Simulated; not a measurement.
# Sr4Cr2N6, a composed functional: a self-consistent calculation at fixed positions

Program: an electronic-structure code (development build), plane waves with its own PAW datasets. The cell matches entry 7012865 of the Crystallography Open Database, at 1.023 times its volume per atom.

## Input

Lengths are in Å, energies in eV and positions fractional. Keys for the starting density, mixing and convergence are left out.

```yaml
crystal:
  lattice:
    - [5.761571, 0.0, 0.0]
    - [2.58853, 5.411411, 0.0]
    - [2.510988, 1.008363, 6.139549]
  atoms:
    - { symbol: Sr, position: [0.34312, 0.05436, 0.80488] }
    - { symbol: Sr, position: [0.65688, 0.94564, 0.19512] }
    - { symbol: Sr, position: [0.08398, 0.68416, 0.67076] }
    - { symbol: Sr, position: [0.91602, 0.31584, 0.32924] }
    - { symbol: Cr, position: [0.35986, 0.55818, 0.18368] }
    - { symbol: Cr, position: [0.64014, 0.44182, 0.81632] }
    - { symbol: "N", position: [0.129, 0.8568, 0.2391] }
    - { symbol: "N", position: [0.871, 0.1432, 0.7609] }
    - { symbol: "N", position: [0.309, 0.4133, 0.9924] }
    - { symbol: "N", position: [0.691, 0.5867, 0.0076] }
    - { symbol: "N", position: [0.3997, 0.3369, 0.4122] }
    - { symbol: "N", position: [0.6003, 0.6631, 0.5878] }
kpoints:
  mp_grid: { grid: [4, 4, 3], shift: [0.0, 0.0, 0.5] }
magnetization:
  spin_polarized: false
scf:
  occupations: { method: methfessel_paxton, width: 0.018 }
  lower_state_search: "off"
hamiltonian:
  pseudopotentials: { kind: paw }
  xc: { exchange: { slater: 0.18, rpbe: 0.82 }, correlation: pbe }
basis:
  ecutwfc: 420
```

## Result

- Free energy: -23134.8447 eV per cell, -1927.9037 eV per atom (its zero depends on the PAW datasets)
- Energy extrapolated to zero smearing: -23134.8447 eV per cell
- Valence electrons: 98
- k-points at the start of the run: 26
- Spin: not polarised

Electrons near each atom are the smooth valence density's integral over a sphere (radii in Å: Sr 1.40, Cr 1.40, N 1.02). The spheres may overlap, only waves up to 11 Å⁻¹ are summed, and the values aren't ionic charges.

| Atom | Electrons |
|---|---|
| Sr 1 | 8.09 |
| Sr 2 | 8.09 |
| Sr 3 | 8.12 |
| Sr 4 | 8.12 |
| Cr 5 | 15.23 |
| Cr 6 | 15.23 |
| N 7 | 4.83 |
| N 8 | 4.83 |
| N 9 | 4.87 |
| N 10 | 4.87 |
| N 11 | 4.87 |
| N 12 | 4.87 |

Long-wave Fourier components of the smooth valence density, as its integral over the cell times exp(-iG·r), in electrons:

| h k l | d, Å | Re | Im |
|---|---|---|---|
| 0 0 1 | 6.139 | 9.84 | 0.00 |
| 0 1 0 | 5.340 | -21.4 | 0.00 |
| 1 0 0 | 4.981 | -14.8 | 0.00 |
| 1 1 1 | 4.656 | 14.4 | 0.00 |
| 1 0 1 | 4.557 | -18.9 | 0.00 |
| 1 1 0 | 4.556 | 17.1 | 0.00 |
| 0 1 1 | 4.397 | -0.91 | 0.00 |
| 0 1 -1 | 3.740 | -8.99 | 0.00 |
| 1 0 -1 | 3.420 | -0.10 | 0.00 |
| 1 1 2 | 3.208 | -2.57 | 0.00 |
| 1 -1 0 | 3.122 | 7.20 | 0.00 |
| 1 1 -1 | 3.112 | -6.41 | 0.00 |
| 0 0 2 | 3.070 | -22.0 | 0.00 |
| 1 0 2 | 3.028 | -8.35 | 0.00 |

This state isn't known to be the ground state.
